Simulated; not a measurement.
# Cu2O3Zn2P4, PBE: a self-consistent calculation at fixed positions

Program: an electronic-structure code (development build), plane waves with its own PAW datasets. The cell is a known structure type with other elements put in, at an estimated volume. It was generated, and needn't be a real material.

## Input

Lengths are in Å, energies in eV and positions fractional. Keys for the starting density, mixing and convergence are left out.

```yaml
crystal:
  lattice:
    - [3.67737, 0.0, 0.0]
    - [-1.838685, 3.184699, 0.0]
    - [0.0, 0.0, 13.312918]
  atoms:
    - { symbol: Cu, position: [0.3333, 0.6667, 0.1353] }
    - { symbol: Cu, position: [0.6667, 0.3333, 0.8647] }
    - { symbol: O, position: [0.0, 0.0, 0.0] }
    - { symbol: Zn, position: [0.3333, 0.6667, 0.5615] }
    - { symbol: Zn, position: [0.6667, 0.3333, 0.4385] }
    - { symbol: P, position: [0.3333, 0.6667, 0.8668] }
    - { symbol: P, position: [0.6667, 0.3333, 0.1332] }
    - { symbol: O, position: [0.0, 0.0, 0.2697] }
    - { symbol: O, position: [0.0, 0.0, 0.7303] }
    - { symbol: P, position: [0.3333, 0.6667, 0.3883] }
    - { symbol: P, position: [0.6667, 0.3333, 0.6117] }
kpoints:
  mp_grid: { grid: [6, 6, 2], shift: [0.0, 0.0, 0.0] }
magnetization:
  spin_polarized: false
scf:
  occupations: { method: fermi_dirac }
  lower_state_search: "off"
hamiltonian:
  pseudopotentials: { kind: paw }
  xc: pbe
basis:
  ecutwfc: 420
```

## Result

- Free energy: -24598.6037 eV per cell, -2236.2367 eV per atom (its zero depends on the PAW datasets)
- Energy extrapolated to zero smearing: -24598.4833 eV per cell
- Valence electrons: 100
- k-points at the start of the run: 26
- Spin: not polarised

Electrons near each atom are the smooth valence density's integral over a sphere (radii in Å: Cu 1.40, O 0.95, Zn 1.40, P 1.39). The spheres may overlap, only waves up to 11 Å⁻¹ are summed, and the values aren't ionic charges.

| Atom | Electrons |
|---|---|
| Cu 1 | 18.99 |
| Cu 2 | 18.99 |
| O 3 | 5.28 |
| Zn 4 | 12.00 |
| Zn 5 | 12.00 |
| P 6 | 4.65 |
| P 7 | 4.65 |
| O 8 | 5.28 |
| O 9 | 5.28 |
| P 10 | 4.70 |
| P 11 | 4.70 |

Long-wave Fourier components of the smooth valence density, as its integral over the cell times exp(-iG·r), in electrons:

| h k l | d, Å | Re | Im |
|---|---|---|---|
| 0 0 1 | 13.313 | 6.51 | 0.00 |
| 0 0 2 | 6.657 | 6.30 | 0.00 |
| 0 0 3 | 4.438 | -28.2 | 0.00 |
| 0 0 4 | 3.328 | -24.0 | 0.00 |
| 1 0 0 | 3.185 | -13.6 | 0.00 |
| 0 1 0 | 3.185 | -13.6 | 0.00 |
| 1 -1 0 | 3.185 | -13.7 | 0.00 |
| 1 0 1 | 3.097 | -11.4 | 0.00 |
| 1 0 -1 | 3.097 | 15.2 | 0.00 |
| 0 1 1 | 3.097 | 15.2 | 0.00 |
| 0 1 -1 | 3.097 | -11.4 | 0.00 |
| 1 -1 1 | 3.097 | 15.2 | 0.00 |
| 1 -1 -1 | 3.097 | -11.4 | 0.00 |
| 1 0 2 | 2.873 | -37.3 | 0.00 |

This state isn't known to be the ground state.
